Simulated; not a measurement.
# F6Rb2KCr, r2SCAN: a self-consistent calculation at fixed positions

Program: an electronic-structure code (development build), plane waves with its own PAW datasets. The cell is a slab in vacuum. It was generated, and needn't be a real material.

## Input

Lengths are in Å, energies in eV and positions fractional. Keys for the starting density, mixing and convergence are left out.

```yaml
crystal:
  lattice:
    - [6.307597, 0.0, 0.0]
    - [3.20804, -5.452358, 0.0]
    - [0.0, 0.0, 20.91766449]
  atoms:
    - { symbol: F, position: [0.070416, 0.479156, 0.58071725] }
    - { symbol: F, position: [0.35316, 0.35119, 0.47569066] }
    - { symbol: F, position: [0.370074, 0.903718, 0.47736462] }
    - { symbol: F, position: [0.068917, 0.020932, 0.58218798] }
    - { symbol: F, position: [0.52577, 0.017244, 0.58899289] }
    - { symbol: F, position: [0.922427, 0.333081, 0.47435474] }
    - { symbol: Rb, position: [0.577486, 0.51021, 0.59364488] }
    - { symbol: Rb, position: [0.883758, 0.870286, 0.46814057] }
    - { symbol: K, position: [0.5431, 0.551277, 0.40635512] }
    - { symbol: Cr, position: [0.208529, 0.213228, 0.52693511] }
kpoints:
  mp_grid: { grid: [4, 4, 1], shift: [0.5, 0.0, 0.0] }
magnetization:
  spin_polarized: false
scf:
  occupations: { method: fermi_dirac }
  lower_state_search: "off"
hamiltonian:
  pseudopotentials: { kind: paw }
  xc: r2scan
efield:
  axis: 3
  dipole_correction: true
basis:
  ecutwfc: 500
```

## Result

- Free energy: -16347.4518 eV per cell, -1634.7452 eV per atom (its zero depends on the PAW datasets)
- Energy extrapolated to zero smearing: -16347.2356 eV per cell
- Valence electrons: 83
- k-points at the start of the run: 8
- Spin: not polarised

Electrons near each atom are the smooth valence density's integral over a sphere (radii in Å: F 0.96, Rb 1.40, K 1.40, Cr 1.40). The spheres may overlap, only waves up to 11 Å⁻¹ are summed, and the values aren't ionic charges.

| Atom | Electrons |
|---|---|
| F 1 | 6.71 |
| F 2 | 6.74 |
| F 3 | 6.73 |
| F 4 | 6.66 |
| F 5 | 6.65 |
| F 6 | 6.74 |
| Rb 7 | 7.43 |
| Rb 8 | 7.43 |
| K 9 | 7.85 |
| Cr 10 | 13.87 |

Long-wave Fourier components of the smooth valence density, as its integral over the cell times exp(-iG·r), in electrons:

| h k l | d, Å | Re | Im |
|---|---|---|---|
| 0 0 1 | 20.918 | -75.8 | 8.12 |
| 0 0 2 | 10.459 | 56.7 | -13.3 |
| 0 0 3 | 6.973 | -32.4 | 13.2 |
| 1 1 0 | 5.484 | -8.87 | -13.0 |
| 0 1 0 | 5.452 | -1.08 | -13.7 |
| 1 0 0 | 5.436 | -1.96 | -13.5 |
| 1 1 1 | 5.304 | 10.3 | 6.62 |
| 1 1 -1 | 5.304 | 8.80 | 16.8 |
| 0 1 1 | 5.276 | 3.87 | 17.3 |
| 0 1 -1 | 5.276 | -3.87 | 9.99 |
| 1 0 1 | 5.262 | 3.76 | 16.4 |
| 1 0 -1 | 5.262 | -2.78 | 10.8 |
| 0 0 4 | 5.229 | 10.2 | -7.82 |
| 1 1 2 | 4.856 | -12.6 | 0.46 |

This state isn't known to be the ground state.
